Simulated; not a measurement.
# Ga2Ca6H4, a composed functional: a self-consistent calculation at fixed positions

Program: an electronic-structure code (development build), plane waves with its own PAW datasets. The cell is a known structure type with other elements put in, then strained and with its atoms displaced. It was generated, and needn't be a real material.

## Input

Lengths are in Å, energies in eV and positions fractional. Keys for the starting density, mixing and convergence are left out.

```yaml
crystal:
  lattice:
    - [4.015083, 5.313923, 0.123005]
    - [4.445771, -5.649732, -0.01377]
    - [-0.064314, -0.062788, -5.293769]
  atoms:
    - { symbol: Ga, position: [0.69565, 0.3295, 0.725047] }
    - { symbol: Ga, position: [0.309906, 0.677744, 0.294935] }
    - { symbol: Ca, position: [0.135142, 0.886392, 0.758037] }
    - { symbol: Ca, position: [0.906349, 0.113996, 0.273073] }
    - { symbol: Ca, position: [0.556836, 0.823406, 0.815783] }
    - { symbol: Ca, position: [0.435279, 0.147007, 0.226318] }
    - { symbol: Ca, position: [0.7982, 0.514269, 0.282634] }
    - { symbol: Ca, position: [0.216998, 0.41067, 0.727535] }
    - { symbol: H, position: [0.145104, 0.133225, 0.006424] }
    - { symbol: H, position: [0.838051, 0.836293, 0.526658] }
    - { symbol: H, position: [0.867584, 0.864255, 0.012959] }
    - { symbol: H, position: [0.186048, 0.157124, 0.475736] }
kpoints:
  mp_grid: { grid: [3, 3, 4], shift: [0.0, 0.0, 0.0] }
magnetization:
  spin_polarized: false
scf:
  occupations: { method: gaussian, width: 0.0342 }
  lower_state_search: "off"
hamiltonian:
  pseudopotentials: { kind: paw }
  xc:
    exchange: { pbe: { weight: 1.0, kappa: 1.153, mu: 0.2336 } }
    correlation: lda
basis:
  ecutwfc: 420
```

## Result

- Free energy: -18793.1918 eV per cell, -1566.0993 eV per atom (its zero depends on the PAW datasets)
- Energy extrapolated to zero smearing: -18793.1894 eV per cell
- Valence electrons: 90
- k-points at the start of the run: 19
- Spin: not polarised

Electrons near each atom are the smooth valence density's integral over a sphere (radii in Å: Ga 1.40, Ca 1.40, H 0.66). The spheres may overlap, only waves up to 11 Å⁻¹ are summed, and the values aren't ionic charges.

| Atom | Electrons |
|---|---|
| Ga 1 | 11.97 |
| Ga 2 | 11.93 |
| Ca 3 | 8.51 |
| Ca 4 | 8.55 |
| Ca 5 | 8.49 |
| Ca 6 | 8.54 |
| Ca 7 | 8.50 |
| Ca 8 | 8.45 |
| H 9 | 0.73 |
| H 10 | 0.69 |
| H 11 | 0.71 |
| H 12 | 0.74 |

Long-wave Fourier components of the smooth valence density, as its integral over the cell times exp(-iG·r), in electrons:

| h k l | d, Å | Re | Im |
|---|---|---|---|
| 0 1 0 | 6.953 | -2.55 | -2.74 |
| 1 0 0 | 6.439 | -5.05 | -2.21 |
| 1 -1 0 | 5.468 | -11.2 | -0.78 |
| 0 0 1 | 5.291 | -4.12 | -0.16 |
| 0 1 -1 | 4.222 | 4.12 | 2.79 |
| 1 1 0 | 4.220 | 15.3 | -5.39 |
| 0 1 1 | 4.200 | 8.09 | 0.82 |
| 1 0 -1 | 4.161 | -0.64 | 1.77 |
| 1 0 1 | 4.019 | -5.06 | -0.67 |
| 1 -1 -1 | 3.852 | -0.56 | -2.68 |
| 1 -1 1 | 3.754 | 5.13 | 2.72 |
| 0 2 0 | 3.477 | -7.30 | 4.09 |
| 1 -2 0 | 3.447 | 19.8 | 2.04 |
| 1 1 -1 | 3.342 | -4.64 | -0.15 |

This state isn't known to be the ground state.
